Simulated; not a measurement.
# In2N2Sc6, a composed functional: a self-consistent calculation at fixed positions

Program: an electronic-structure code (development build), plane waves with its own PAW datasets. The cell is strained, with displaced atoms. It was generated, and needn't be a real material.

## Input

Lengths are in Å, energies in eV and positions fractional. Keys for the starting density, mixing and convergence are left out.

```yaml
crystal:
  lattice:
    - [8.749868, 0.055318, 0.029011]
    - [0.027659, 4.540242, 0.009261]
    - [0.014506, 0.009261, 4.434414]
  atoms:
    - { symbol: In, position: [0.986244, 0.016049, 0.996721] }
    - { symbol: In, position: [0.511529, 0.034247, 0.00117] }
    - { symbol: "N", position: [0.258807, 0.48377, 0.472332] }
    - { symbol: "N", position: [0.748196, 0.468915, 0.42445] }
    - { symbol: Sc, position: [0.241253, 0.466805, 0.00677] }
    - { symbol: Sc, position: [0.75259, 0.485153, 0.986061] }
    - { symbol: Sc, position: [0.002404, 0.470113, 0.488431] }
    - { symbol: Sc, position: [0.518, 0.523752, 0.500092] }
    - { symbol: Sc, position: [0.262463, 0.993084, 0.549833] }
    - { symbol: Sc, position: [0.741314, 0.983171, 0.499208] }
kpoints:
  mp_grid: { grid: [2, 4, 4], shift: [0.0, 0.5, 0.0] }
magnetization:
  spin_polarized: false
scf:
  occupations: { method: methfessel_paxton, width: 0.0204 }
  lower_state_search: "off"
hamiltonian:
  pseudopotentials: { kind: paw }
  xc: { exchange: { pbe: 0.2, rpbe: 0.8 }, correlation: lda }
basis:
  ecutwfc: 420
```

## Result

- Free energy: -25080.5356 eV per cell, -2508.0536 eV per atom (its zero depends on the PAW datasets)
- Energy extrapolated to zero smearing: -25080.5354 eV per cell
- Valence electrons: 102
- k-points at the start of the run: 16
- Spin: not polarised

Electrons near each atom are the smooth valence density's integral over a sphere (radii in Å: In 1.40, N 1.02, Sc 1.40). The spheres may overlap, only waves up to 11 Å⁻¹ are summed, and the values aren't ionic charges.

| Atom | Electrons |
|---|---|
| In 1 | 11.73 |
| In 2 | 11.75 |
| N 3 | 4.95 |
| N 4 | 5.06 |
| Sc 5 | 9.77 |
| Sc 6 | 9.96 |
| Sc 7 | 9.72 |
| Sc 8 | 9.86 |
| Sc 9 | 9.65 |
| Sc 10 | 9.73 |

Long-wave Fourier components of the smooth valence density, as its integral over the cell times exp(-iG·r), in electrons:

| h k l | d, Å | Re | Im |
|---|---|---|---|
| 1 0 0 | 8.749 | -0.90 | 2.96 |
| 0 1 0 | 4.540 | -4.90 | -6.07 |
| 0 0 1 | 4.434 | -4.17 | -0.27 |
| 2 0 0 | 4.375 | -5.30 | -1.72 |
| 1 1 0 | 4.050 | -2.10 | -1.13 |
| 1 -1 0 | 4.010 | -0.22 | 2.32 |
| 1 0 1 | 3.966 | 4.39 | 0.26 |
| 1 0 -1 | 3.945 | -0.77 | 1.15 |
| 0 1 1 | 3.179 | 9.07 | 0.38 |
| 2 1 0 | 3.170 | 9.83 | 1.76 |
| 0 1 -1 | 3.166 | 10.1 | -8.84 |
| 2 -1 0 | 3.131 | 9.70 | 3.03 |
| 2 0 1 | 3.124 | 8.62 | 0.53 |
| 2 0 -1 | 3.104 | 9.30 | 1.11 |

This state isn't known to be the ground state.
